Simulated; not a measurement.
# SbO2La2, PBE0: a self-consistent calculation at fixed positions

Program: an electronic-structure code (development build), plane waves with its own PAW datasets. The cell is a known structure type with other elements put in, at an estimated volume. It was generated, and needn't be a real material.

## Input

Lengths are in Å, energies in eV and positions fractional. Keys for the starting density, mixing and convergence are left out.

```yaml
crystal:
  lattice:
    - [0.0, 3.968083, 0.0]
    - [3.968083, 0.0, 0.0]
    - [1.984041, 1.984041, -6.277608]
  atoms:
    - { symbol: Sb, position: [0.0, 0.0, 0.0] }
    - { symbol: O, position: [0.25, 0.75, 0.5] }
    - { symbol: O, position: [0.75, 0.25, 0.5] }
    - { symbol: La, position: [0.33969, 0.33969, 0.32062] }
    - { symbol: La, position: [0.66031, 0.66031, 0.67938] }
kpoints:
  mp_grid: { grid: [3, 3, 2], shift: [0, 0, 0] }
magnetization:
  spin_polarized: false
scf:
  occupations: { method: fermi_dirac }
hamiltonian:
  pseudopotentials: { kind: paw }
  xc: pbe0
basis:
  ecutwfc: 420
```

## Result

The hybrid ran on the mesh above. Its free energy and density were then corrected to a 5×5×3 mesh, by adding the change that a PBE run showed between the two meshes.

- Free energy: -20137.7026 eV per cell, -4027.5405 eV per atom (its zero depends on the PAW datasets)
- Valence electrons: 49
- k-points at the start of the run: 8
- Spin: not polarised

Electrons near each atom are the smooth valence density's integral over a sphere (radii in Å: Sb 1.40, O 0.95, La 1.40). The spheres may overlap, only waves up to 11 Å⁻¹ are summed, and the values aren't ionic charges.

| Atom | Electrons |
|---|---|
| Sb 1 | 13.16 |
| O 2 | 5.84 |
| O 3 | 5.84 |
| La 4 | 8.40 |
| La 5 | 8.40 |

Long-wave Fourier components of the smooth valence density, as its integral over the cell times exp(-iG·r), in electrons:

| h k l | d, Å | Re | Im |
|---|---|---|---|
| 0 0 1 | 6.278 | -5.57 | 0.00 |
| 0 1 0 | 3.784 | 4.63 | 0.00 |
| 0 1 1 | 3.784 | 4.63 | 0.00 |
| 1 0 0 | 3.784 | 4.63 | 0.00 |
| 1 0 1 | 3.784 | 4.63 | 0.00 |
| 0 0 2 | 3.139 | 13.1 | 0.00 |
| 0 1 2 | 2.880 | 16.0 | 0.00 |
| 0 1 -1 | 2.880 | 16.0 | 0.00 |
| 1 0 2 | 2.880 | 16.0 | 0.00 |
| 1 0 -1 | 2.880 | 16.0 | 0.00 |
| 1 -1 0 | 2.806 | 6.74 | 0.00 |
| 1 1 1 | 2.806 | 6.74 | 0.00 |
| 1 1 0 | 2.562 | 13.2 | 0.00 |
| 1 1 2 | 2.562 | 13.2 | 0.00 |

This state isn't known to be the ground state.
